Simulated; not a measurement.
# Rb2O2Os, HSE06: a self-consistent calculation at fixed positions

Program: an electronic-structure code (development build), plane waves with its own PAW datasets. The cell is a known structure type with other elements put in, at an estimated volume. It was generated, and needn't be a real material.

## Input

Lengths are in Å, energies in eV and positions fractional. Keys for the starting density, mixing and convergence are left out.

```yaml
crystal:
  lattice:
    - [0.0, 4.257334, 0.0]
    - [4.257334, 0.0, 0.0]
    - [2.128667, 2.128667, -6.717105]
  atoms:
    - { symbol: Rb, position: [0.3451, 0.3451, 0.3098] }
    - { symbol: Rb, position: [0.6549, 0.6549, 0.6902] }
    - { symbol: O, position: [0.1273, 0.1273, 0.7454] }
    - { symbol: O, position: [0.8727, 0.8727, 0.2546] }
    - { symbol: Os, position: [0.0, 0.0, 0.0] }
kpoints:
  mp_grid: { grid: [3, 3, 2], shift: [0, 0, 0] }
magnetization:
  spin_polarized: false
scf:
  occupations: { method: fermi_dirac }
hamiltonian:
  pseudopotentials: { kind: paw }
  xc: hse06
basis:
  ecutwfc: 420
```

## Result

The hybrid ran on the mesh above. Its free energy and density were then corrected to a 5×5×3 mesh, by adding the change that a PBE run showed between the two meshes.

- Free energy: -19059.3239 eV per cell, -3811.8648 eV per atom (its zero depends on the PAW datasets)
- Valence electrons: 46
- k-points at the start of the run: 8
- Spin: not polarised

Electrons near each atom are the smooth valence density's integral over a sphere (radii in Å: Rb 1.40, O 0.95, Os 1.40). The spheres may overlap, only waves up to 11 Å⁻¹ are summed, and the values aren't ionic charges.

| Atom | Electrons |
|---|---|
| Rb 1 | 7.47 |
| Rb 2 | 7.47 |
| O 3 | 5.82 |
| O 4 | 5.82 |
| Os 5 | 15.91 |

Long-wave Fourier components of the smooth valence density, as its integral over the cell times exp(-iG·r), in electrons:

| h k l | d, Å | Re | Im |
|---|---|---|---|
| 0 0 1 | 6.717 | 8.60 | 0.00 |
| 0 1 0 | 4.058 | 12.3 | 0.00 |
| 0 1 1 | 4.058 | 12.3 | 0.00 |
| 1 0 0 | 4.058 | 12.3 | 0.00 |
| 1 0 1 | 4.058 | 12.3 | 0.00 |
| 0 0 2 | 3.359 | -6.21 | 0.00 |
| 0 1 2 | 3.086 | 10.9 | 0.00 |
| 0 1 -1 | 3.086 | 10.9 | 0.00 |
| 1 0 2 | 3.086 | 10.9 | 0.00 |
| 1 0 -1 | 3.086 | 10.9 | 0.00 |
| 1 1 1 | 3.010 | 26.2 | 0.00 |
| 1 -1 0 | 3.010 | 26.2 | 0.00 |
| 1 1 0 | 2.747 | 4.87 | 0.00 |
| 1 1 2 | 2.747 | 4.87 | 0.00 |

This state isn't known to be the ground state.
